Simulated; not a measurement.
# Yb2Cl2O4H4, a composed functional: a self-consistent calculation at fixed positions

Program: an electronic-structure code (development build), plane waves with its own PAW datasets. The cell matches entry 4315698 of the Crystallography Open Database, at 1.003 times its volume per atom.

## Input

Lengths are in Å, energies in eV and positions fractional. Keys for the starting density, mixing and convergence are left out.

```yaml
crystal:
  lattice:
    - [6.179137, 0.0, 0.0]
    - [0.0, 3.529305, 0.0]
    - [-1.737956, 0.0, 6.31263]
  atoms:
    - { symbol: Yb, position: [0.28036, 0.25, 0.10779] }
    - { symbol: Yb, position: [0.71964, 0.75, 0.89221] }
    - { symbol: Cl, position: [0.2279, 0.75, 0.4242] }
    - { symbol: Cl, position: [0.7721, 0.25, 0.5758] }
    - { symbol: O, position: [0.1049, 0.75, 0.9072] }
    - { symbol: O, position: [0.8951, 0.25, 0.0928] }
    - { symbol: H, position: [0.13, 0.75, 0.7655] }
    - { symbol: H, position: [0.87, 0.25, 0.2345] }
    - { symbol: O, position: [0.5411, 0.75, 0.1587] }
    - { symbol: O, position: [0.4589, 0.25, 0.8413] }
    - { symbol: H, position: [0.6459, 0.75, 0.3005] }
    - { symbol: H, position: [0.3541, 0.25, 0.6995] }
kpoints:
  mp_grid: { grid: [3, 5, 3], shift: [0.5, 0.5, 0.5] }
magnetization:
  spin_polarized: false
scf:
  occupations: { method: fermi_dirac }
  lower_state_search: "off"
hamiltonian:
  pseudopotentials: { kind: paw }
  xc:
    exchange: { pbe: { weight: 1.0, kappa: 0.467, mu: 0.1707 } }
    correlation: lyp
basis:
  ecutwfc: 420
```

## Result

- Free energy: -31876.5096 eV per cell, -2656.3758 eV per atom (its zero depends on the PAW datasets)
- Energy extrapolated to zero smearing: -31876.2126 eV per cell
- Valence electrons: 90
- k-points at the start of the run: 15
- Spin: not polarised

Electrons near each atom are the smooth valence density's integral over a sphere (radii in Å: Yb 1.40, Cl 1.28, O 0.95, H 0.66). The spheres may overlap, only waves up to 11 Å⁻¹ are summed, and the values aren't ionic charges.

| Atom | Electrons |
|---|---|
| Yb 1 | 22.04 |
| Yb 2 | 22.04 |
| Cl 3 | 6.23 |
| Cl 4 | 6.23 |
| O 5 | 5.87 |
| O 6 | 5.87 |
| H 7 | 1.01 |
| H 8 | 1.01 |
| O 9 | 5.86 |
| O 10 | 5.86 |
| H 11 | 1.01 |
| H 12 | 1.01 |

Long-wave Fourier components of the smooth valence density, as its integral over the cell times exp(-iG·r), in electrons:

| h k l | d, Å | Re | Im |
|---|---|---|---|
| 0 0 1 | 6.313 | 38.0 | 0.00 |
| 1 0 0 | 5.957 | -8.25 | 0.00 |
| 1 0 -1 | 5.054 | 16.3 | 0.00 |
| 1 0 1 | 3.852 | -24.5 | 0.00 |
| 1 0 -2 | 3.157 | 24.6 | 0.00 |
| 0 0 2 | 3.156 | 9.59 | 0.00 |
| 0 1 1 | 3.080 | -14.7 | 0.00 |
| 0 1 -1 | 3.080 | 14.7 | 0.00 |
| 1 1 0 | 3.037 | -21.9 | 0.00 |
| 1 -1 0 | 3.037 | 21.9 | 0.00 |
| 2 0 -1 | 3.021 | -19.3 | 0.00 |
| 2 0 0 | 2.979 | -27.1 | 0.00 |
| 1 1 -1 | 2.894 | -18.6 | 0.00 |
| 1 -1 -1 | 2.894 | 18.6 | 0.00 |

This state isn't known to be the ground state.
